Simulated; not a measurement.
# Cd2Yb4Se8, a composed functional: a self-consistent calculation at fixed positions

Program: an electronic-structure code (development build), plane waves with its own PAW datasets. The cell matches entry 1537158 of the Crystallography Open Database, at 1.044 times its volume per atom.

## Input

Lengths are in Å, energies in eV and positions fractional. Keys for the starting density, mixing and convergence are left out.

```yaml
crystal:
  lattice:
    - [0.0, 5.84787, 5.84787]
    - [5.84787, 0.0, 5.84787]
    - [5.84787, 5.84787, 0.0]
  atoms:
    - { symbol: Cd, position: [0.0, 0.0, 0.0] }
    - { symbol: Cd, position: [0.25, 0.25, 0.25] }
    - { symbol: Yb, position: [0.625, 0.625, 0.625] }
    - { symbol: Yb, position: [0.125, 0.625, 0.625] }
    - { symbol: Yb, position: [0.625, 0.625, 0.125] }
    - { symbol: Yb, position: [0.625, 0.125, 0.625] }
    - { symbol: Se, position: [0.378, 0.378, 0.378] }
    - { symbol: Se, position: [0.384, 0.872, 0.872] }
    - { symbol: Se, position: [0.378, 0.378, 0.866] }
    - { symbol: Se, position: [0.872, 0.384, 0.872] }
    - { symbol: Se, position: [0.866, 0.378, 0.378] }
    - { symbol: Se, position: [0.872, 0.872, 0.872] }
    - { symbol: Se, position: [0.378, 0.866, 0.378] }
    - { symbol: Se, position: [0.872, 0.872, 0.384] }
kpoints:
  mp_grid: { grid: [3, 3, 3], shift: [0.0, 0.0, 0.0] }
magnetization:
  spin_polarized: false
scf:
  occupations: { method: fermi_dirac }
  lower_state_search: "off"
hamiltonian:
  pseudopotentials: { kind: paw }
  xc: { exchange: { rpw86: 0.29, slater: 0.71 }, correlation: lda }
basis:
  ecutwfc: 420
```

## Result

- Free energy: -114513.1096 eV per cell, -8179.5078 eV per atom (its zero depends on the PAW datasets)
- Energy extrapolated to zero smearing: -114512.7610 eV per cell
- Valence electrons: 264
- k-points at the start of the run: 4
- Spin: not polarised

Electrons near each atom are the smooth valence density's integral over a sphere (radii in Å: Cd 1.40, Yb 1.40, Se 1.40). The spheres may overlap, only waves up to 11 Å⁻¹ are summed, and the values aren't ionic charges.

| Atom | Electrons |
|---|---|
| Cd 1 | 18.83 |
| Cd 2 | 18.83 |
| Yb 3 | 22.00 |
| Yb 4 | 22.00 |
| Yb 5 | 22.00 |
| Yb 6 | 22.00 |
| Se 7 | 15.08 |
| Se 8 | 15.08 |
| Se 9 | 15.08 |
| Se 10 | 15.08 |
| Se 11 | 15.08 |
| Se 12 | 15.08 |
| Se 13 | 15.08 |
| Se 14 | 15.08 |

Long-wave Fourier components of the smooth valence density, as its integral over the cell times exp(-iG·r), in electrons:

| h k l | d, Å | Re | Im |
|---|---|---|---|
| 0 1 0 | 6.753 | -14.9 | 14.9 |
| 1 0 0 | 6.753 | -14.9 | 14.9 |
| 1 1 1 | 6.753 | -14.9 | -14.9 |
| 0 0 1 | 6.753 | -14.9 | 14.9 |
| 1 -1 0 | 4.135 | 31.7 | 0.00 |
| 0 1 -1 | 4.135 | 31.7 | 0.00 |
| 1 0 -1 | 4.135 | 31.7 | 0.00 |
| 1 1 2 | 4.135 | 31.7 | 0.00 |
| 1 2 1 | 4.135 | 31.7 | 0.00 |
| 2 1 1 | 4.135 | 31.7 | 0.00 |
| 1 -1 1 | 3.526 | 39.3 | -39.3 |
| 1 -1 -1 | 3.526 | 39.3 | 39.3 |
| 0 2 1 | 3.526 | 39.3 | 39.3 |
| 1 1 -1 | 3.526 | 39.3 | -39.3 |

This state isn't known to be the ground state.
